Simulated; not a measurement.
# PdLu3N, LC-ωPBE: a self-consistent calculation at fixed positions

Program: an electronic-structure code (development build), plane waves with its own PAW datasets. The cell is a known structure type with other elements put in, at an estimated volume. It was generated, and needn't be a real material.

## Input

Lengths are in Å, energies in eV and positions fractional. Keys for the starting density, mixing and convergence are left out.

```yaml
crystal:
  lattice:
    - [4.550267, 0.0, 0.0]
    - [0.0, 4.550267, 0.0]
    - [0.0, 0.0, 4.550267]
  atoms:
    - { symbol: Pd, position: [0.0, 0.0, 0.0] }
    - { symbol: Lu, position: [0.5, 0.5, 0.0] }
    - { symbol: Lu, position: [0.0, 0.5, 0.5] }
    - { symbol: Lu, position: [0.5, 0.0, 0.5] }
    - { symbol: "N", position: [0.5, 0.5, 0.5] }
kpoints:
  mp_grid: { grid: [2, 2, 2], shift: [0, 0, 0] }
magnetization:
  spin_polarized: false
scf:
  occupations: { method: fermi_dirac, width: 0.1239 }
hamiltonian:
  pseudopotentials: { kind: paw }
  xc: lc_wpbe
basis:
  ecutwfc: 420
```

## Result

The hybrid ran on the mesh above. Its free energy and density were then corrected to a 4×4×4 mesh, by adding the change that a PBE run showed between the two meshes.

- Free energy: -51530.9887 eV per cell, -10306.1977 eV per atom (its zero depends on the PAW datasets)
- Valence electrons: 98
- k-points at the start of the run: 4
- Spin: not polarised

Electrons near each atom are the smooth valence density's integral over a sphere (radii in Å: Pd 1.40, Lu 1.40, N 1.02). The spheres may overlap, only waves up to 11 Å⁻¹ are summed, and the values aren't ionic charges.

| Atom | Electrons |
|---|---|
| Pd 1 | 17.26 |
| Lu 2 | 22.96 |
| Lu 3 | 22.96 |
| Lu 4 | 22.96 |
| N 5 | 5.12 |

Long-wave Fourier components of the smooth valence density, as its integral over the cell times exp(-iG·r), in electrons:

| h k l | d, Å | Re | Im |
|---|---|---|---|
| 0 0 1 | 4.550 | -10.0 | 0.00 |
| 0 1 0 | 4.550 | -10.0 | 0.00 |
| 1 0 0 | 4.550 | -10.0 | 0.00 |
| 0 1 1 | 3.217 | -1.82 | 0.00 |
| 0 1 -1 | 3.217 | -1.82 | 0.00 |
| 1 0 1 | 3.217 | -1.82 | 0.00 |
| 1 0 -1 | 3.217 | -1.82 | 0.00 |
| 1 1 0 | 3.217 | -1.82 | 0.00 |
| 1 -1 0 | 3.217 | -1.82 | 0.00 |
| 1 1 1 | 2.627 | 54.4 | 0.00 |
| 1 1 -1 | 2.627 | 54.4 | 0.00 |
| 1 -1 1 | 2.627 | 54.4 | 0.00 |
| 1 -1 -1 | 2.627 | 54.4 | 0.00 |
| 0 0 2 | 2.275 | 53.8 | 0.00 |

This state isn't known to be the ground state.
